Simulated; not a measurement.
# LiSi2O4, Hartree-Fock: a self-consistent calculation at fixed positions

Program: an electronic-structure code (development build), plane waves with its own PAW datasets. The cell is a known structure type with other elements put in, then strained and with its atoms displaced. It was generated, and needn't be a real material.

## Input

Lengths are in Å, energies in eV and positions fractional. Keys for the starting density, mixing and convergence are left out.

```yaml
crystal:
  lattice:
    - [-0.050394, 4.727276, -0.012558]
    - [4.730663, -0.050394, -0.001066]
    - [2.34096, 2.34816, -3.650662]
  atoms:
    - { symbol: Li, position: [0.496423, 0.507702, 0.989595] }
    - { symbol: Si, position: [0.750768, 0.236571, 0.512891] }
    - { symbol: O, position: [0.290842, 0.420038, 0.732376] }
    - { symbol: O, position: [0.606378, 0.02551, 0.252909] }
    - { symbol: O, position: [0.955757, 0.877738, 0.739961] }
    - { symbol: O, position: [0.143562, 0.712658, 0.254233] }
    - { symbol: Si, position: [0.981562, 0.991827, 0.020612] }
kpoints:
  mp_grid: { grid: [3, 3, 3], shift: [0, 0, 0] }
magnetization:
  spin_polarized: false
scf:
  occupations: { method: fermi_dirac, width: 0.0119 }
hamiltonian:
  pseudopotentials: { kind: paw }
  xc: hf
basis:
  ecutwfc: 420
```

## Result

The hybrid ran on the mesh above. Its free energy and density were then corrected to a 5×5×5 mesh, by adding the change that a PBE run showed between the two meshes.

- Free energy: -3684.5173 eV per cell, -526.3596 eV per atom (its zero depends on the PAW datasets)
- Valence electrons: 35
- k-points at the start of the run: 14
- Spin: not polarised

Electrons near each atom are the smooth valence density's integral over a sphere (radii in Å: Li 1.40, Si 1.40, O 0.95). The spheres may overlap, only waves up to 11 Å⁻¹ are summed, and the values aren't ionic charges.

| Atom | Electrons |
|---|---|
| Li 1 | 2.87 |
| Si 2 | 2.65 |
| O 3 | 5.66 |
| O 4 | 5.78 |
| O 5 | 5.76 |
| O 6 | 5.71 |
| Si 7 | 5.47 |

Long-wave Fourier components of the smooth valence density, as its integral over the cell times exp(-iG·r), in electrons:

| h k l | d, Å | Re | Im |
|---|---|---|---|
| 1 0 1 | 3.975 | 1.95 | 3.40 |
| 0 1 1 | 3.969 | 2.82 | -3.52 |
| 0 1 0 | 3.966 | 2.69 | 4.05 |
| 1 0 0 | 3.956 | 2.27 | -2.89 |
| 0 0 1 | 3.644 | 0.96 | 0.05 |
| 1 -1 0 | 3.380 | 0.93 | 1.87 |
| 1 1 1 | 3.308 | 0.42 | 0.70 |
| 1 -1 1 | 2.482 | 1.41 | 13.3 |
| 1 -1 -1 | 2.474 | 2.81 | -13.2 |
| 1 1 2 | 2.454 | 2.64 | -12.9 |
| 1 1 0 | 2.444 | 3.20 | 13.2 |
| 0 2 1 | 2.365 | -7.73 | 1.30 |
| 2 0 1 | 2.363 | -8.73 | 0.03 |
| 1 0 2 | 2.165 | -3.76 | 2.41 |

This state isn't known to be the ground state.
